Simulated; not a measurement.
# Ti2O4, r2SCAN0: a self-consistent calculation at fixed positions

Program: an electronic-structure code (development build), plane waves with its own PAW datasets. The cell is a known structure type with other elements put in, at an estimated volume. It was generated, and needn't be a real material.

## Input

Lengths are in Å, energies in eV and positions fractional. Keys for the starting density, mixing and convergence are left out.

```yaml
crystal:
  lattice:
    - [4.577599, 0.0, 0.0]
    - [0.0, 4.577599, 0.0]
    - [0.0, 0.0, 3.164831]
  atoms:
    - { symbol: Ti, position: [0.0, 0.0, 0.0], spin: 1.0 }
    - { symbol: Ti, position: [0.5, 0.5, 0.5], spin: 1.0 }
    - { symbol: O, position: [0.3056, 0.3056, 0.0] }
    - { symbol: O, position: [0.1944, 0.8056, 0.5] }
    - { symbol: O, position: [0.6944, 0.6944, 0.0] }
    - { symbol: O, position: [0.8056, 0.1944, 0.5] }
kpoints:
  mp_grid: { grid: [2, 2, 3], shift: [0, 0, 0] }
magnetization:
  spin_polarized: true
scf:
  occupations: { method: fermi_dirac }
hamiltonian:
  pseudopotentials: { kind: paw }
  xc: r2scan0
basis:
  ecutwfc: 500
```

## Result

The hybrid ran on the mesh above. Its free energy and density were then corrected to a 4×4×6 mesh, by adding the change that an r2SCAN run showed between the two meshes.

- Free energy: -7287.8079 eV per cell, -1214.6347 eV per atom (its zero depends on the PAW datasets)
- Valence electrons: 48
- k-points at the start of the run: 6
- Spin: collinear, with every site's spin moment under 0.01 μB

Electrons near each atom are the smooth valence density's integral over a sphere (radii in Å: Ti 1.40, O 0.95). The spheres may overlap, only waves up to 11 Å⁻¹ are summed, and the values aren't ionic charges.

| Atom | Electrons |
|---|---|
| Ti 1 | 11.37 |
| Ti 2 | 11.37 |
| O 3 | 5.79 |
| O 4 | 5.79 |
| O 5 | 5.79 |
| O 6 | 5.79 |

Long-wave Fourier components of the smooth valence density, as its integral over the cell times exp(-iG·r), in electrons:

| h k l | d, Å | Re | Im |
|---|---|---|---|
| 1 1 0 | 3.237 | 16.9 | 0.00 |
| 1 -1 0 | 3.237 | 16.9 | 0.00 |
| 0 1 1 | 2.603 | 6.82 | 0.00 |
| 0 1 -1 | 2.603 | 6.82 | 0.00 |
| 1 0 1 | 2.603 | 6.82 | 0.00 |
| 1 0 -1 | 2.603 | 6.82 | 0.00 |
| 0 2 0 | 2.289 | 0.05 | 0.00 |
| 2 0 0 | 2.289 | 0.05 | 0.00 |
| 1 1 1 | 2.263 | -12.7 | 0.00 |
| 1 1 -1 | 2.263 | -12.7 | 0.00 |
| 1 -1 1 | 2.263 | 12.7 | 0.00 |
| 1 -1 -1 | 2.263 | 12.7 | 0.00 |
| 1 2 0 | 2.047 | 7.59 | 0.00 |
| 1 -2 0 | 2.047 | -7.59 | 0.00 |

This state isn't known to be the ground state. A hybrid can settle in a wrong state on a partly filled d or f shell, so these values are doubtful.
